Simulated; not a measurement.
# CaO2Rh, PBE with spin-orbit coupling: a self-consistent calculation at fixed positions

Program: an electronic-structure code (development build), plane waves with its own PAW datasets. The cell is a known structure type with other elements put in, at an estimated volume. It was generated, and needn't be a real material.

## Input

Lengths are in Å, energies in eV and positions fractional. Keys for the starting density, mixing and convergence are left out.

```yaml
crystal:
  lattice:
    - [3.14569962, 0.0, 0.0]
    - [-1.57284981, 2.72425881, 0.0]
    - [0.0, -1.81616859, 5.25704891]
  atoms:
    - { symbol: Ca, position: [0.0, 0.0, 0.0] }
    - { symbol: O, position: [0.234, 0.468, 0.702] }
    - { symbol: O, position: [0.766, 0.532, 0.298] }
    - { symbol: Rh, position: [0.5, 0.0, 0.5], spin: 1, spin_axis: [0.0, -0.32654, 0.94518] }
kpoints:
  mp_grid: { grid: [7, 7, 4], shift: [0.0, 0.5, 0.5] }
magnetization:
  noncollinear: true
  spin_orbit: true
scf:
  occupations: { method: fermi_dirac }
hamiltonian:
  pseudopotentials: { kind: paw_fr }
  xc: pbe
basis:
  ecutwfc: 420
```

## Result

- Free energy: -9356.4475 eV per cell, -2339.1119 eV per atom (its zero depends on the PAW datasets)
- Energy extrapolated to zero smearing: -9356.3983 eV per cell
- Valence electrons: 39
- k-points at the start of the run: 56
- Spin: spinor wavefunctions
- Total spin moment of the cell: about (0.0, -0.3, 0.8) μB

Electrons near each atom are the smooth valence density's integral over a sphere (radii in Å: Ca 1.40, O 0.95, Rh 1.40). The spheres may overlap, only waves up to 11 Å⁻¹ are summed, and the values aren't ionic charges. The spin moments are the program's own, under a smooth weight round each atom that overlaps its neighbours', so an atom can show some of a neighbour's spin and they needn't add up to the total.

| Atom | Electrons | Spin moment (x, y, z), μB |
|---|---|---|
| Ca 1 | 8.75 | 0.00, -0.01, 0.04 |
| O 2 | 5.71 | 0.00, -0.04, 0.13 |
| O 3 | 5.71 | 0.00, -0.04, 0.13 |
| Rh 4 | 16.57 | 0.00, -0.17, 0.51 |

Long-wave Fourier components of the smooth valence density, as its integral over the cell times exp(-iG·r), in electrons:

| h k l | d, Å | Re | Im |
|---|---|---|---|
| 0 0 1 | 5.257 | -9.72 | 0.00 |
| 0 1 -1 | 2.684 | -3.77 | 0.00 |
| 1 0 0 | 2.684 | -3.77 | 0.00 |
| 1 -1 0 | 2.684 | -3.77 | 0.00 |
| 0 0 2 | 2.628 | 7.69 | 0.00 |
| 0 1 0 | 2.575 | 6.41 | 0.00 |
| 1 0 -1 | 2.575 | 6.41 | 0.00 |
| 1 -1 1 | 2.575 | 6.41 | 0.00 |
| 0 1 -2 | 2.241 | 18.5 | 0.00 |
| 1 0 1 | 2.241 | 18.5 | 0.00 |
| 1 -1 -1 | 2.241 | 18.5 | 0.00 |
| 0 1 1 | 2.062 | -0.35 | 0.00 |
| 1 0 -2 | 2.062 | -0.36 | 0.00 |
| 1 -1 2 | 2.062 | -0.36 | 0.00 |

This state isn't known to be the ground state.
